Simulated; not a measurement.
# ZrGaNi2, PBE: a self-consistent calculation at fixed positions

Program: an electronic-structure code (development build), plane waves with its own PAW datasets. The cell matches entry 1522464 of the Crystallography Open Database, at 0.981 times its volume per atom.

## Input

Lengths are in Å, energies in eV and positions fractional. Keys for the starting density, mixing and convergence are left out.

```yaml
crystal:
  lattice:
    - [0.0, 3.031499, 3.031499]
    - [3.031499, 0.0, 3.031499]
    - [3.031499, 3.031499, 0.0]
  atoms:
    - { symbol: Zr, position: [0.5, 0.5, 0.5] }
    - { symbol: Ga, position: [0.0, 0.0, 0.0] }
    - { symbol: Ni, position: [0.25, 0.25, 0.25] }
    - { symbol: Ni, position: [0.75, 0.75, 0.75] }
kpoints:
  mp_grid: { grid: [5, 5, 5], shift: [0.0, 0.0, 0.0] }
magnetization:
  spin_polarized: false
scf:
  occupations: { method: fermi_dirac, width: 0.0264 }
  lower_state_search: "off"
hamiltonian:
  pseudopotentials: { kind: paw }
  xc: pbe
basis:
  ecutwfc: 420
```

## Result

- Free energy: -19648.4279 eV per cell, -4912.1070 eV per atom (its zero depends on the PAW datasets)
- Energy extrapolated to zero smearing: -19648.4232 eV per cell
- Valence electrons: 61
- k-points at the start of the run: 10
- Spin: not polarised

Electrons near each atom are the smooth valence density's integral over a sphere (radii in Å: Zr 1.40, Ga 1.40, Ni 1.38). The spheres may overlap, only waves up to 11 Å⁻¹ are summed, and the values aren't ionic charges.

| Atom | Electrons |
|---|---|
| Zr 1 | 10.32 |
| Ga 2 | 12.35 |
| Ni 3 | 17.88 |
| Ni 4 | 17.88 |

Long-wave Fourier components of the smooth valence density, as its integral over the cell times exp(-iG·r), in electrons:

| h k l | d, Å | Re | Im |
|---|---|---|---|
| 0 0 1 | 3.501 | 2.86 | 0.00 |
| 0 1 0 | 3.501 | 2.86 | 0.00 |
| 1 0 0 | 3.501 | 2.86 | 0.00 |
| 1 1 1 | 3.501 | 2.86 | 0.00 |
| 0 1 1 | 3.031 | -12.3 | 0.00 |
| 1 0 1 | 3.031 | -12.3 | 0.00 |
| 1 1 0 | 3.031 | -12.3 | 0.00 |
| 0 1 -1 | 2.144 | 33.0 | 0.00 |
| 1 0 -1 | 2.144 | 33.0 | 0.00 |
| 1 1 2 | 2.144 | 33.0 | 0.00 |
| 1 2 1 | 2.144 | 33.0 | 0.00 |
| 1 -1 0 | 2.144 | 33.0 | 0.00 |
| 2 1 1 | 2.144 | 33.0 | 0.00 |
| 0 1 2 | 1.828 | 3.84 | 0.00 |

This state isn't known to be the ground state.
